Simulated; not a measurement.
# Ge4Ba2, r2SCAN: a self-consistent calculation at fixed positions

Program: an electronic-structure code (development build), plane waves with its own PAW datasets. The cell is strained, with displaced atoms. It was generated, and needn't be a real material.

## Input

Lengths are in Å, energies in eV and positions fractional. Keys for the starting density, mixing and convergence are left out.

```yaml
crystal:
  lattice:
    - [-0.023526, 4.797153, 0.025739]
    - [4.874886, -0.023526, -0.031153]
    - [2.473813, 2.347045, -7.28641]
  atoms:
    - { symbol: Ge, position: [0.426457, 0.407031, 0.174836] }
    - { symbol: Ge, position: [0.20528, 0.702946, 0.638517] }
    - { symbol: Ge, position: [0.300377, 0.81613, 0.320952] }
    - { symbol: Ge, position: [0.593684, 0.559523, 0.825776] }
    - { symbol: Ba, position: [0.990265, 0.009308, 0.998072] }
    - { symbol: Ba, position: [0.768281, 0.255918, 0.499771] }
kpoints:
  mp_grid: { grid: [4, 4, 3], shift: [0.0, 0.0, 0.5] }
magnetization:
  spin_polarized: false
scf:
  occupations: { method: fermi_dirac, width: 0.0477 }
  lower_state_search: "off"
hamiltonian:
  pseudopotentials: { kind: paw }
  xc: r2scan
basis:
  ecutwfc: 500
```

## Result

- Free energy: -29143.7694 eV per cell, -4857.2949 eV per atom (its zero depends on the PAW datasets)
- Energy extrapolated to zero smearing: -29143.7591 eV per cell
- Valence electrons: 76
- k-points at the start of the run: 26
- Spin: not polarised

Electrons near each atom are the smooth valence density's integral over a sphere (radii in Å: Ge 1.40, Ba 1.40). The spheres may overlap, only waves up to 11 Å⁻¹ are summed, and the values aren't ionic charges.

| Atom | Electrons |
|---|---|
| Ge 1 | 12.90 |
| Ge 2 | 12.93 |
| Ge 3 | 13.01 |
| Ge 4 | 12.87 |
| Ba 5 | 7.38 |
| Ba 6 | 7.39 |

Long-wave Fourier components of the smooth valence density, as its integral over the cell times exp(-iG·r), in electrons:

| h k l | d, Å | Re | Im |
|---|---|---|---|
| 0 0 1 | 7.283 | -2.12 | -1.72 |
| 0 1 1 | 4.641 | -11.6 | -15.0 |
| 0 1 0 | 4.605 | -13.6 | 13.4 |
| 1 0 0 | 4.571 | -14.0 | -14.8 |
| 1 0 1 | 4.542 | -16.3 | 13.6 |
| 0 0 2 | 3.642 | -11.9 | -2.07 |
| 0 1 2 | 3.462 | 7.35 | -5.50 |
| 1 -1 0 | 3.436 | -0.34 | -3.59 |
| 1 0 -1 | 3.431 | 5.57 | 1.60 |
| 0 1 -1 | 3.418 | 3.57 | -0.55 |
| 1 1 1 | 3.403 | 1.14 | 0.54 |
| 1 0 2 | 3.394 | 5.95 | 6.81 |
| 1 -1 -1 | 3.127 | 27.0 | -2.24 |
| 1 -1 1 | 3.087 | 26.3 | 0.20 |

This state isn't known to be the ground state.
